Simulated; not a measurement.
# ScInAg2, PBE: a self-consistent calculation at fixed positions

Program: an electronic-structure code (development build), plane waves with its own PAW datasets. The cell matches entry 1509650 of the Crystallography Open Database, at 1.037 times its volume per atom.

## Input

Lengths are in Å, energies in eV and positions fractional. Keys for the starting density, mixing and convergence are left out.

```yaml
crystal:
  lattice:
    - [0.0, 3.401411, 3.401411]
    - [3.401411, 0.0, 3.401411]
    - [3.401411, 3.401411, 0.0]
  atoms:
    - { symbol: Sc, position: [0.5, 0.5, 0.5] }
    - { symbol: In, position: [0.0, 0.0, 0.0] }
    - { symbol: Ag, position: [0.25, 0.25, 0.25] }
    - { symbol: Ag, position: [0.75, 0.75, 0.75] }
kpoints:
  mp_grid: { grid: [5, 5, 5], shift: [0.0, 0.0, 0.0] }
magnetization:
  spin_polarized: false
scf:
  occupations: { method: gaussian, width: 0.1917 }
  lower_state_search: "off"
hamiltonian:
  pseudopotentials: { kind: paw }
  xc: pbe
basis:
  ecutwfc: 420
```

## Result

- Free energy: -22916.0440 eV per cell, -5729.0110 eV per atom (its zero depends on the PAW datasets)
- Energy extrapolated to zero smearing: -22916.0282 eV per cell
- Valence electrons: 62
- k-points at the start of the run: 10
- Spin: not polarised

Electrons near each atom are the smooth valence density's integral over a sphere (radii in Å: Sc 1.40, In 1.40, Ag 1.40). The spheres may overlap, only waves up to 11 Å⁻¹ are summed, and the values aren't ionic charges.

| Atom | Electrons |
|---|---|
| Sc 1 | 9.45 |
| In 2 | 11.50 |
| Ag 3 | 18.13 |
| Ag 4 | 18.13 |

Long-wave Fourier components of the smooth valence density, as its integral over the cell times exp(-iG·r), in electrons:

| h k l | d, Å | Re | Im |
|---|---|---|---|
| 0 0 1 | 3.928 | 1.60 | 0.00 |
| 0 1 0 | 3.928 | 1.60 | 0.00 |
| 1 0 0 | 3.928 | 1.60 | 0.00 |
| 1 1 1 | 3.928 | 1.60 | 0.00 |
| 0 1 1 | 3.401 | -12.1 | 0.00 |
| 1 0 1 | 3.401 | -12.1 | 0.00 |
| 1 1 0 | 3.401 | -12.1 | 0.00 |
| 0 1 -1 | 2.405 | 31.8 | 0.00 |
| 1 0 -1 | 2.405 | 31.8 | 0.00 |
| 1 1 2 | 2.405 | 31.8 | 0.00 |
| 1 2 1 | 2.405 | 31.8 | 0.00 |
| 1 -1 0 | 2.405 | 31.8 | 0.00 |
| 2 1 1 | 2.405 | 31.8 | 0.00 |
| 0 1 2 | 2.051 | 0.66 | 0.00 |

This state isn't known to be the ground state.
